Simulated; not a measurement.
# Fe2GeCl6, PBE with on-site exact exchange: a self-consistent calculation at fixed positions

Program: an electronic-structure code (development build), plane waves with its own PAW datasets. The cell is a known structure type with other elements put in, at an estimated volume. It was generated, and needn't be a real material.

## Input

Lengths are in Å, energies in eV and positions fractional. Keys for the starting density, mixing and convergence are left out.

```yaml
crystal:
  lattice:
    - [0.0, 4.66845235, 4.66845235]
    - [4.66845235, 0.0, 4.66845235]
    - [4.66845235, 4.66845235, 0.0]
  atoms:
    - { symbol: Fe, position: [0.25, 0.25, 0.25] }
    - { symbol: Fe, position: [0.75, 0.75, 0.75] }
    - { symbol: Ge, position: [0.0, 0.0, 0.0] }
    - { symbol: Cl, position: [0.77, 0.23, 0.23] }
    - { symbol: Cl, position: [0.23, 0.77, 0.23] }
    - { symbol: Cl, position: [0.23, 0.77, 0.77] }
    - { symbol: Cl, position: [0.77, 0.23, 0.77] }
    - { symbol: Cl, position: [0.23, 0.23, 0.77] }
    - { symbol: Cl, position: [0.77, 0.77, 0.23] }
kpoints:
  mp_grid: { grid: [4, 4, 4], shift: [0.0, 0.0, 0.0] }
magnetization:
  spin_polarized: true
scf:
  occupations: { method: fermi_dirac, width: 0.1154 }
hamiltonian:
  pseudopotentials: { kind: paw }
  xc: pbe
  hubbard:
    projectors: all-electron-ortho-atomic
    sites: [{ species: Fe, l: d, exx: { coeff: 0.25 } }]
basis:
  ecutwfc: 420
```

## Result

- Free energy: -19718.1225 eV per cell, -2190.9025 eV per atom (its zero depends on the PAW datasets)
- Energy extrapolated to zero smearing: -19718.0976 eV per cell
- Valence electrons: 88
- k-points at the start of the run: 36 (the crystal's symmetry wasn't imposed)
- Spin: collinear
- Total spin moment of the cell: about 9.8 μB

Electrons near each atom are the smooth valence density's integral over a sphere (radii in Å: Fe 1.40, Ge 1.40, Cl 1.28). The spheres may overlap, only waves up to 11 Å⁻¹ are summed, and the values aren't ionic charges. The spin moments are the program's own, from other spheres that don't overlap.

| Atom | Electrons | Spin moment, μB |
|---|---|---|
| Fe 1 | 14.47 | 4.44 |
| Fe 2 | 14.47 | 4.44 |
| Ge 3 | 14.22 | 0.00 |
| Cl 4 | 6.32 | 0.04 |
| Cl 5 | 6.32 | 0.04 |
| Cl 6 | 6.32 | 0.04 |
| Cl 7 | 6.32 | 0.04 |
| Cl 8 | 6.32 | 0.04 |
| Cl 9 | 6.32 | 0.04 |

Long-wave Fourier components of the smooth valence density, as its integral over the cell times exp(-iG·r), in electrons:

| h k l | d, Å | Re | Im |
|---|---|---|---|
| 0 0 1 | 5.391 | 16.3 | 0.00 |
| 0 1 0 | 5.391 | 16.3 | 0.00 |
| 1 0 0 | 5.391 | 16.3 | 0.00 |
| 1 1 1 | 5.391 | 16.3 | 0.00 |
| 0 1 1 | 4.668 | -4.37 | 0.00 |
| 1 0 1 | 4.668 | -4.37 | 0.00 |
| 1 1 0 | 4.668 | -4.44 | 0.00 |
| 1 2 1 | 3.301 | 26.0 | 0.00 |
| 2 1 1 | 3.301 | 26.0 | 0.00 |
| 0 1 -1 | 3.301 | 26.0 | 0.00 |
| 1 0 -1 | 3.301 | 26.0 | 0.00 |
| 1 1 2 | 3.301 | 25.9 | 0.00 |
| 1 -1 0 | 3.301 | 25.9 | 0.00 |
| 0 1 2 | 2.815 | 8.44 | -0.14 |

This state isn't known to be the ground state.
